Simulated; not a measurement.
# Se4Tl2Fe2, r2SCAN: a self-consistent calculation at fixed positions

Program: an electronic-structure code (development build), plane waves with its own PAW datasets. The cell is strained, with displaced atoms. It was generated, and needn't be a real material.

## Input

Lengths are in Å, energies in eV and positions fractional. Keys for the starting density, mixing and convergence are left out.

```yaml
crystal:
  lattice:
    - [-0.001868, 5.530851, -0.000298]
    - [6.031818, -2.767462, 0.000271]
    - [3.380996, -0.000802, -6.319652]
  atoms:
    - { symbol: Se, position: [0.537997, 0.107716, 0.732794] }
    - { symbol: Se, position: [0.513662, 0.931274, 0.297923] }
    - { symbol: Tl, position: [0.139995, 0.330019, 0.37326] }
    - { symbol: Tl, position: [0.833961, 0.64144, 0.648307] }
    - { symbol: Fe, position: [0.297002, 0.027045, 0.003254], spin: 4.0 }
    - { symbol: Fe, position: [0.763255, 0.020509, 0.023825], spin: -4.0 }
    - { symbol: Se, position: [0.210589, 0.386029, 0.903369] }
    - { symbol: Se, position: [0.739794, 0.614907, 0.122286] }
kpoints:
  mp_grid: { grid: [4, 4, 3], shift: [0.0, 0.0, 0.5] }
magnetization:
  spin_polarized: true
scf:
  occupations: { method: fermi_dirac }
hamiltonian:
  pseudopotentials: { kind: paw }
  xc: r2scan
basis:
  ecutwfc: 500
```

## Result

- Free energy: -53803.7434 eV per cell, -6725.4679 eV per atom (its zero depends on the PAW datasets)
- Energy extrapolated to zero smearing: -53803.7361 eV per cell
- Valence electrons: 122
- k-points at the start of the run: 26
- Spin: collinear
- Total spin moment of the cell: about 0.0 μB

Electrons near each atom are the smooth valence density's integral over a sphere (radii in Å: Se 1.40, Tl 1.40, Fe 1.40). The spheres may overlap, only waves up to 11 Å⁻¹ are summed, and the values aren't ionic charges. The spin moments are the program's own, from other spheres that don't overlap.

| Atom | Electrons | Spin moment, μB |
|---|---|---|
| Se 1 | 15.31 | 0.04 |
| Se 2 | 15.26 | -0.03 |
| Tl 3 | 11.14 | 0.00 |
| Tl 4 | 11.16 | 0.00 |
| Fe 5 | 15.68 | 3.08 |
| Fe 6 | 15.83 | -3.04 |
| Se 7 | 15.05 | 0.01 |
| Se 8 | 14.94 | -0.05 |

Long-wave Fourier components of the smooth valence density, as the integral over the cell of the density times exp(-iG·r), in electrons:

| h k l | d, Å | Re | Im |
|---|---|---|---|
| 0 0 1 | 6.320 | 31.3 | -2.76 |
| 0 1 1 | 5.562 | 26.8 | -8.41 |
| 0 1 0 | 5.318 | 18.8 | -8.02 |
| 1 -1 0 | 4.908 | -3.58 | 3.54 |
| 1 0 0 | 4.906 | -16.0 | 6.34 |
| 1 -1 -1 | 4.364 | -3.89 | 4.40 |
| 1 0 1 | 4.362 | 2.11 | 0.63 |
| 0 1 2 | 3.550 | 27.0 | -2.93 |
| 1 -1 1 | 3.523 | 20.6 | -2.62 |
| 1 0 -1 | 3.522 | -6.76 | -2.55 |
| 0 1 -1 | 3.362 | -0.29 | -0.57 |
| 1 -2 -1 | 3.242 | -27.5 | -8.86 |
| 1 1 1 | 3.240 | -23.6 | 3.47 |
| 0 0 2 | 3.160 | 4.49 | -0.30 |

This state isn't known to be the ground state.
